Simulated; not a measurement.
# OsCr, r2SCAN: a self-consistent calculation at fixed positions

Program: an electronic-structure code (development build), plane waves with its own PAW datasets. The cell is a known structure type with other elements put in, then strained and with its atoms displaced. It was generated, and needn't be a real material.

## Input

Lengths are in Å, energies in eV and positions fractional. Keys for the starting density, mixing and convergence are left out.

```yaml
crystal:
  lattice:
    - [3.033113, 0.058149, 0.002151]
    - [0.058149, 2.961486, 0.041536]
    - [0.002151, 0.041536, 2.934646]
  atoms:
    - { symbol: Os, position: [0.500524, 0.511405, 0.499451], spin: 2.0 }
    - { symbol: Cr, position: [0.020882, 0.003162, 0.002239], spin: -3.0 }
kpoints:
  mp_grid: { grid: [6, 6, 6], shift: [0.0, 0.5, 0.0] }
magnetization:
  spin_polarized: true
scf:
  occupations: { method: fermi_dirac }
hamiltonian:
  pseudopotentials: { kind: paw }
  xc: r2scan
basis:
  ecutwfc: 500
```

## Result

- Free energy: -14779.9010 eV per cell, -7389.9505 eV per atom (its zero depends on the PAW datasets)
- Energy extrapolated to zero smearing: -14779.8633 eV per cell
- Valence electrons: 30
- k-points at the start of the run: 108
- Spin: collinear
- Total spin moment of the cell: about -2.0 μB

Electrons near each atom are the smooth valence density's integral over a sphere (radii in Å: Os 1.40, Cr 1.40). The spheres may overlap, only waves up to 11 Å⁻¹ are summed, and the values aren't ionic charges. The spin moments are the program's own, from other spheres that don't overlap.

| Atom | Electrons | Spin moment, μB |
|---|---|---|
| Os 1 | 15.12 | 0.21 |
| Cr 2 | 13.94 | -2.16 |

Long-wave Fourier components of the smooth valence density, as its integral over the cell times exp(-iG·r), in electrons:

| h k l | d, Å | Re | Im |
|---|---|---|---|
| 1 0 0 | 3.031 | 0.17 | -1.23 |
| 0 1 0 | 2.959 | 0.38 | 0.46 |
| 0 0 1 | 2.934 | 0.38 | -0.16 |
| 1 1 0 | 2.160 | 12.8 | -1.51 |
| 0 1 1 | 2.113 | 12.5 | -0.62 |
| 1 0 1 | 2.109 | 12.4 | -1.01 |
| 1 0 -1 | 2.107 | 12.5 | -0.85 |
| 1 -1 0 | 2.078 | 12.2 | -0.39 |
| 0 1 -1 | 2.055 | 12.1 | -0.44 |
| 1 1 1 | 1.757 | 1.68 | -0.65 |
| 1 1 -1 | 1.722 | 1.73 | -0.46 |
| 1 -1 -1 | 1.711 | 1.76 | -0.76 |
| 1 -1 1 | 1.680 | 1.77 | -0.91 |
| 2 0 0 | 1.516 | 6.99 | -1.19 |

This state isn't known to be the ground state.
